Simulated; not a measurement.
# Ti2As2, r2SCAN +U: a self-consistent calculation at fixed positions

Program: an electronic-structure code (development build), plane waves with its own PAW datasets. The cell is a known structure type with other elements put in, at an estimated volume. It was generated, and needn't be a real material.

## Input

Lengths are in Å, energies in eV and positions fractional. Keys for the starting density, mixing and convergence are left out.

```yaml
crystal:
  lattice:
    - [5.25055358, 2.62527679, 2.62527679]
    - [2.62527679, 5.25055358, 2.62527679]
    - [2.62527679, 2.62527679, 5.25055358]
  atoms:
    - { symbol: Ti, position: [0.0, 0.0, 0.0], spin: 1.0 }
    - { symbol: Ti, position: [0.5, 0.5, 0.5], spin: -1.0 }
    - { symbol: As, position: [0.25, 0.25, 0.25] }
    - { symbol: As, position: [0.75, 0.75, 0.75] }
kpoints:
  mp_grid: { grid: [6, 6, 6], shift: [0.5, 0.5, 0.5] }
magnetization:
  spin_polarized: true
scf:
  occupations: { method: fermi_dirac }
hamiltonian:
  pseudopotentials: { kind: paw }
  xc: r2scan
  hubbard:
    projectors: all-electron-ortho-atomic
    sites: [{ species: Ti, l: d, u_eff: 4.93 }]
basis:
  ecutwfc: 500
```

## Result

- Free energy: -14734.4501 eV per cell, -3683.6125 eV per atom (its zero depends on the PAW datasets)
- Energy extrapolated to zero smearing: -14734.4455 eV per cell
- Valence electrons: 54
- k-points at the start of the run: 108 (the crystal's symmetry wasn't imposed)
- Spin: collinear
- Total spin moment of the cell: about 0.0 μB

Electrons near each atom are the smooth valence density's integral over a sphere (radii in Å: Ti 1.40, As 1.40). The spheres may overlap, only waves up to 11 Å⁻¹ are summed, and the values aren't ionic charges. The spin moments are the program's own, from other spheres that don't overlap.

| Atom | Electrons | Spin moment, μB |
|---|---|---|
| Ti 1 | 10.76 | 1.09 |
| Ti 2 | 10.76 | -1.09 |
| As 3 | 14.55 | 0.00 |
| As 4 | 14.55 | 0.00 |

Long-wave Fourier components of the smooth valence density, as the integral over the cell of the density times exp(-iG·r), in electrons:

| h k l | d, Å | Re | Im |
|---|---|---|---|
| 0 1 1 | 3.031 | -5.85 | 0.00 |
| 1 0 1 | 3.031 | -6.00 | 0.00 |
| 1 1 0 | 3.031 | -6.00 | 0.00 |
| 2 2 2 | 3.031 | -5.84 | 0.00 |
| 1 1 2 | 2.625 | 31.4 | 0.00 |
| 1 2 1 | 2.625 | 31.4 | 0.00 |
| 2 1 1 | 2.625 | 31.2 | 0.00 |
| 1 0 -1 | 1.856 | 21.8 | 0.00 |
| 1 -1 0 | 1.856 | 21.8 | 0.00 |
| 2 3 3 | 1.856 | 22.2 | 0.00 |
| 0 1 -1 | 1.856 | 21.5 | 0.00 |
| 3 3 2 | 1.856 | 21.9 | 0.00 |
| 3 2 3 | 1.856 | 21.9 | 0.00 |
| 2 3 1 | 1.583 | -4.12 | 0.00 |

This state isn't known to be the ground state.
